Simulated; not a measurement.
# Ag, r2SCAN: a self-consistent calculation at fixed positions

Program: an electronic-structure code (development build), plane waves with its own PAW datasets. The cell is a known structure type with other elements put in, then strained and with its atoms displaced. It was generated, and needn't be a real material.

## Input

Lengths are in Å, energies in eV and positions fractional. Keys for the starting density, mixing and convergence are left out.

```yaml
crystal:
  lattice:
    - [0.005222, 2.069015, 2.052768]
    - [2.034076, 0.01443, 2.043561]
    - [2.034776, 2.060507, 0.01373]
  atoms:
    - { symbol: Ag, position: [0.883762, 0.159023, 0.108099] }
kpoints:
  mp_grid: { grid: [7, 8, 8], shift: [0.5, 0.0, 0.0] }
magnetization:
  spin_polarized: false
scf:
  occupations: { method: fermi_dirac }
  lower_state_search: "off"
hamiltonian:
  pseudopotentials: { kind: paw }
  xc: r2scan
basis:
  ecutwfc: 500
```

## Result

- Free energy: -7603.9289 eV per cell, -7603.9289 eV per atom (its zero depends on the PAW datasets)
- Energy extrapolated to zero smearing: -7603.9233 eV per cell
- Valence electrons: 19
- k-points at the start of the run: 226
- Spin: not polarised

Electrons near each atom are the smooth valence density's integral over a sphere (radii in Å: Ag 1.40). The spheres may overlap, only waves up to 11 Å⁻¹ are summed, and the values aren't ionic charges.

| Atom | Electrons |
|---|---|
| Ag 1 | 18.13 |

Long-wave Fourier components of the smooth valence density, as its integral over the cell times exp(-iG·r), in electrons:

| h k l | d, Å | Re | Im |
|---|---|---|---|
| 1 1 1 | 2.372 | 5.99 | -8.35 |
| 1 0 0 | 2.364 | 7.63 | 6.83 |
| 0 0 1 | 2.351 | 7.92 | -6.39 |
| 0 1 0 | 2.350 | 5.50 | -8.55 |
| 1 0 1 | 2.057 | 8.69 | 0.45 |
| 1 1 0 | 2.041 | 8.30 | -2.29 |
| 0 1 1 | 2.032 | -0.92 | -8.51 |
| 2 1 1 | 1.457 | 4.61 | -1.02 |
| 1 1 2 | 1.448 | -0.26 | -4.65 |
| 1 -1 0 | 1.444 | -0.73 | 4.56 |
| 1 2 1 | 1.442 | -1.69 | -4.28 |
| 0 1 -1 | 1.441 | 4.37 | -1.45 |
| 1 0 -1 | 1.438 | 0.73 | 4.52 |
| 2 1 2 | 1.243 | 1.89 | -2.37 |

This state isn't known to be the ground state.
